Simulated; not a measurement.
# Ta4O10, PBE: a self-consistent calculation at fixed positions

Program: an electronic-structure code (development build), plane waves with its own PAW datasets. The cell is strained, with displaced atoms. It was generated, and needn't be a real material.

## Input

Lengths are in Å, energies in eV and positions fractional. Keys for the starting density, mixing and convergence are left out.

```yaml
crystal:
  lattice:
    - [6.37909411, 2.42865134, 0.01808515]
    - [6.38281729, -2.4384587, -0.0381756]
    - [1.36787667, -0.06314158, -5.42535801]
  atoms:
    - { symbol: Ta, position: [0.38865042, 0.89259084, 0.73770134] }
    - { symbol: Ta, position: [0.1135744, 0.60633659, 0.76553789] }
    - { symbol: Ta, position: [0.6141703, 0.1070073, 0.26435177] }
    - { symbol: Ta, position: [0.89433542, 0.38161775, 0.23684557] }
    - { symbol: O, position: [0.09980034, 0.89087375, 0.751866] }
    - { symbol: O, position: [0.90470084, 0.1048826, 0.23736343] }
    - { symbol: O, position: [0.45955476, 0.31772554, 0.00708419] }
    - { symbol: O, position: [0.66850139, 0.54228727, 0.49359468] }
    - { symbol: O, position: [0.56047002, 0.66352751, 0.97925554] }
    - { symbol: O, position: [0.3548809, 0.42983911, 0.50701823] }
    - { symbol: O, position: [0.73678194, 0.86140267, 0.63769279] }
    - { symbol: O, position: [0.13234132, 0.26986258, 0.85809399] }
    - { symbol: O, position: [0.26146349, 0.13074407, 0.36383186] }
    - { symbol: O, position: [0.87627299, 0.7247799, 0.14250512] }
kpoints:
  mp_grid: { grid: [4, 4, 4], shift: [0.5, 0.0, 0.0] }
magnetization:
  spin_polarized: false
scf:
  occupations: { method: fermi_dirac }
  lower_state_search: "off"
hamiltonian:
  pseudopotentials: { kind: paw }
  xc: pbe
basis:
  ecutwfc: 420
```

## Result

- Free energy: -45415.4019 eV per cell, -3243.9573 eV per atom (its zero depends on the PAW datasets)
- Energy extrapolated to zero smearing: -45415.4019 eV per cell
- Valence electrons: 112
- k-points at the start of the run: 32
- Spin: not polarised

Electrons near each atom are the smooth valence density's integral over a sphere (radii in Å: Ta 1.40, O 0.95). The spheres may overlap, only waves up to 11 Å⁻¹ are summed, and the values aren't ionic charges.

| Atom | Electrons |
|---|---|
| Ta 1 | 12.53 |
| Ta 2 | 12.23 |
| Ta 3 | 12.45 |
| Ta 4 | 12.53 |
| O 5 | 5.82 |
| O 6 | 5.85 |
| O 7 | 6.01 |
| O 8 | 5.90 |
| O 9 | 6.04 |
| O 10 | 5.86 |
| O 11 | 5.81 |
| O 12 | 5.80 |
| O 13 | 5.83 |
| O 14 | 5.78 |

Long-wave Fourier components of the smooth valence density, as its integral over the cell times exp(-iG·r), in electrons:

| h k l | d, Å | Re | Im |
|---|---|---|---|
| 1 1 0 | 6.185 | -10.0 | -0.19 |
| 0 0 1 | 5.422 | 0.24 | 0.52 |
| 1 1 1 | 4.689 | -0.30 | -0.25 |
| 1 0 0 | 4.535 | -0.39 | 0.53 |
| 0 1 0 | 4.522 | -0.61 | -1.43 |
| 0 1 1 | 3.680 | -26.6 | -0.36 |
| 1 1 -1 | 3.656 | 0.12 | 0.65 |
| 1 0 1 | 3.603 | 26.7 | -0.95 |
| 1 0 -1 | 3.366 | -19.1 | 1.13 |
| 0 1 -1 | 3.297 | 20.6 | 0.91 |
| 2 1 0 | 3.152 | 1.36 | -0.41 |
| 1 2 0 | 3.139 | 1.41 | -0.29 |
| 2 2 0 | 3.092 | -27.1 | -0.20 |
| 2 2 1 | 3.026 | -1.33 | 0.45 |

This state isn't known to be the ground state.
